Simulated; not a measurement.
# NiLa, a composed functional: a self-consistent calculation at fixed positions

Program: an electronic-structure code (development build), plane waves with its own PAW datasets. The cell is a known structure type with other elements put in, at an estimated volume. It was generated, and needn't be a real material.

## Input

Lengths are in Å, energies in eV and positions fractional. Keys for the starting density, mixing and convergence are left out.

```yaml
crystal:
  lattice:
    - [3.803144, 0.0, 0.0]
    - [0.0, 3.803144, 0.0]
    - [0.0, 0.0, 3.803144]
  atoms:
    - { symbol: Ni, position: [0.5, 0.5, 0.5], spin: 2.0 }
    - { symbol: La, position: [0.0, 0.0, 0.0] }
kpoints:
  mp_grid: { grid: [5, 5, 5], shift: [0, 0, 0] }
magnetization:
  spin_polarized: true
scf:
  occupations: { method: methfessel_paxton, width: 0.0635 }
hamiltonian:
  pseudopotentials: { kind: paw }
  xc:
    exchange: pbe
    correlation: pbe
    exx: { coeff: 0.373, omega: 0.135 }
basis:
  ecutwfc: 420
```

## Result

- Free energy: -12094.3033 eV per cell, -6047.1517 eV per atom (its zero depends on the PAW datasets)
- Energy extrapolated to zero smearing: -12094.3033 eV per cell
- Valence electrons: 29
- k-points at the start of the run: 10
- Spin: collinear
- Total spin moment of the cell: about 0.5 μB

Electrons near each atom are the smooth valence density's integral over a sphere (radii in Å: Ni 1.38, La 1.40). The spheres may overlap, only waves up to 11 Å⁻¹ are summed, and the values aren't ionic charges. The spin moments are the program's own, from other spheres that don't overlap.

| Atom | Electrons | Spin moment, μB |
|---|---|---|
| Ni 1 | 17.21 | 0.98 |
| La 2 | 8.11 | -0.18 |

Long-wave Fourier components of the smooth valence density, as the integral over the cell of the density times exp(-iG·r), in electrons:

| h k l | d, Å | Re | Im |
|---|---|---|---|
| 0 0 1 | 3.803 | -9.51 | 0.00 |
| 0 1 0 | 3.803 | -9.55 | 0.00 |
| 1 0 0 | 3.803 | -9.55 | 0.00 |
| 0 1 1 | 2.689 | 16.0 | 0.00 |
| 0 1 -1 | 2.689 | 16.0 | 0.00 |
| 1 0 1 | 2.689 | 16.0 | 0.00 |
| 1 0 -1 | 2.689 | 16.0 | 0.00 |
| 1 1 0 | 2.689 | 16.0 | 0.00 |
| 1 -1 0 | 2.689 | 16.0 | 0.00 |
| 1 1 1 | 2.196 | -9.22 | 0.00 |
| 1 1 -1 | 2.196 | -9.22 | 0.00 |
| 1 -1 1 | 2.196 | -9.22 | 0.00 |
| 1 -1 -1 | 2.196 | -9.22 | 0.00 |
| 0 0 2 | 1.902 | 11.0 | 0.00 |

This state isn't known to be the ground state.
